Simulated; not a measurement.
# Zr2S2Ge2, PBEsol: a self-consistent calculation at fixed positions

Program: an electronic-structure code (development build), plane waves with its own PAW datasets. The cell is strained, with displaced atoms. It was generated, and needn't be a real material.

## Input

Lengths are in Å, energies in eV and positions fractional. Keys for the starting density, mixing and convergence are left out.

```yaml
crystal:
  lattice:
    - [3.636612, 0.00035, -0.005876]
    - [0.00035, 3.637707, 0.002739]
    - [-0.012995, 0.006058, 8.033754]
  atoms:
    - { symbol: Zr, position: [0.029623, 0.479981, 0.255441] }
    - { symbol: Zr, position: [0.462285, 0.950715, 0.732904] }
    - { symbol: S, position: [0.980775, 0.478233, 0.563328] }
    - { symbol: S, position: [0.46919, 0.992235, 0.342498] }
    - { symbol: Ge, position: [0.954169, 0.976122, 0.98518] }
    - { symbol: Ge, position: [0.567584, 0.514182, 0.003046] }
kpoints:
  mp_grid: { grid: [5, 5, 3], shift: [0.5, 0.5, 0.5] }
magnetization:
  spin_polarized: false
scf:
  occupations: { method: fermi_dirac, width: 0.0167 }
  lower_state_search: "off"
hamiltonian:
  pseudopotentials: { kind: paw }
  xc: pbesol
basis:
  ecutwfc: 420
```

## Result

- Free energy: -18539.7106 eV per cell, -3089.9518 eV per atom (its zero depends on the PAW datasets)
- Energy extrapolated to zero smearing: -18539.7106 eV per cell
- Valence electrons: 64
- k-points at the start of the run: 38
- Spin: not polarised

Electrons near each atom are the smooth valence density's integral over a sphere (radii in Å: Zr 1.40, S 1.32, Ge 1.40). The spheres may overlap, only waves up to 11 Å⁻¹ are summed, and the values aren't ionic charges.

| Atom | Electrons |
|---|---|
| Zr 1 | 10.24 |
| Zr 2 | 9.92 |
| S 3 | 5.35 |
| S 4 | 5.44 |
| Ge 5 | 13.49 |
| Ge 6 | 13.48 |

Long-wave Fourier components of the smooth valence density, as its integral over the cell times exp(-iG·r), in electrons:

| h k l | d, Å | Re | Im |
|---|---|---|---|
| 0 0 1 | 8.034 | 16.9 | -1.49 |
| 0 0 2 | 4.017 | 7.91 | 1.31 |
| 0 1 0 | 3.638 | -0.39 | 3.55 |
| 1 0 0 | 3.637 | 0.68 | 4.16 |
| 1 0 -1 | 3.317 | 0.30 | 15.3 |
| 0 1 1 | 3.316 | -2.11 | 12.7 |
| 0 1 -1 | 3.312 | 3.24 | -7.56 |
| 1 0 1 | 3.309 | -0.81 | -0.67 |
| 1 0 -2 | 2.700 | 2.37 | 8.98 |
| 0 1 2 | 2.698 | -2.37 | 5.22 |
| 0 1 -2 | 2.694 | -2.03 | -3.16 |
| 1 0 2 | 2.692 | 2.49 | 8.60 |
| 0 0 3 | 2.678 | 20.9 | 3.84 |
| 1 1 0 | 2.572 | 3.03 | -3.76 |

This state isn't known to be the ground state.
